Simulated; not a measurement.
# Se4CoRh2S, r2SCAN: a self-consistent calculation at fixed positions

Program: an electronic-structure code (development build), plane waves with its own PAW datasets. The cell is a crystal's, with a point defect. It was generated, and needn't be a real material.

## Input

Lengths are in Å, energies in eV and positions fractional. Keys for the starting density, mixing and convergence are left out.

```yaml
crystal:
  lattice:
    - [-0.014283, 5.680159, 0.025181]
    - [5.674129, -0.014283, 0.075487]
    - [2.758372, 2.80907, -5.510423]
  atoms:
    - { symbol: Se, position: [0.361728, 0.370338, 0.750998] }
    - { symbol: Se, position: [0.693777, 0.162969, 0.219626] }
    - { symbol: Se, position: [0.84405, 0.858034, 0.798624] }
    - { symbol: Se, position: [0.09575, 0.612196, 0.307767] }
    - { symbol: Co, position: [0.271583, 0.794639, 0.461298] }
    - { symbol: Rh, position: [0.770272, 0.2585, 0.510764] }
    - { symbol: Rh, position: [0.061254, 0.002859, 0.952754] }
    - { symbol: S, position: [0.169811, 0.230405, 0.211823] }
kpoints:
  mp_grid: { grid: [4, 4, 3], shift: [0.0, 0.0, 0.0] }
magnetization:
  spin_polarized: false
scf:
  occupations: { method: methfessel_paxton, width: 0.0111 }
  lower_state_search: "off"
hamiltonian:
  pseudopotentials: { kind: paw }
  xc: r2scan
basis:
  ecutwfc: 500
```

## Result

- Free energy: -40778.4956 eV per cell, -5097.3119 eV per atom (its zero depends on the PAW datasets)
- Energy extrapolated to zero smearing: -40778.4956 eV per cell
- Valence electrons: 121
- k-points at the start of the run: 26
- Spin: not polarised

Electrons near each atom are the smooth valence density's integral over a sphere (radii in Å: Se 1.40, Co 1.39, Rh 1.40, S 1.32). The spheres may overlap, only waves up to 11 Å⁻¹ are summed, and the values aren't ionic charges.

| Atom | Electrons |
|---|---|
| Se 1 | 15.21 |
| Se 2 | 14.96 |
| Se 3 | 15.08 |
| Se 4 | 15.32 |
| Co 5 | 16.42 |
| Rh 6 | 16.48 |
| Rh 7 | 16.47 |
| S 8 | 5.27 |

Long-wave Fourier components of the smooth valence density, as its integral over the cell times exp(-iG·r), in electrons:

| h k l | d, Å | Re | Im |
|---|---|---|---|
| 0 0 1 | 5.559 | -12.4 | -2.35 |
| 0 1 0 | 5.107 | 14.1 | -6.49 |
| 1 0 0 | 5.076 | 20.4 | -3.94 |
| 1 0 1 | 5.040 | 8.83 | -2.03 |
| 0 1 1 | 5.000 | 14.9 | 0.73 |
| 1 -1 0 | 4.024 | -11.1 | -1.42 |
| 1 1 1 | 4.003 | -17.8 | -1.79 |
| 1 1 0 | 3.287 | 30.9 | 28.7 |
| 1 -1 1 | 3.279 | 41.4 | 45.3 |
| 1 -1 -1 | 3.241 | 38.7 | -47.9 |
| 1 1 2 | 3.211 | 25.5 | -40.7 |
| 0 1 -1 | 3.140 | 15.5 | -6.90 |
| 1 0 -1 | 3.116 | 8.94 | 7.57 |
| 1 0 2 | 3.091 | 17.4 | 9.27 |

This state isn't known to be the ground state.
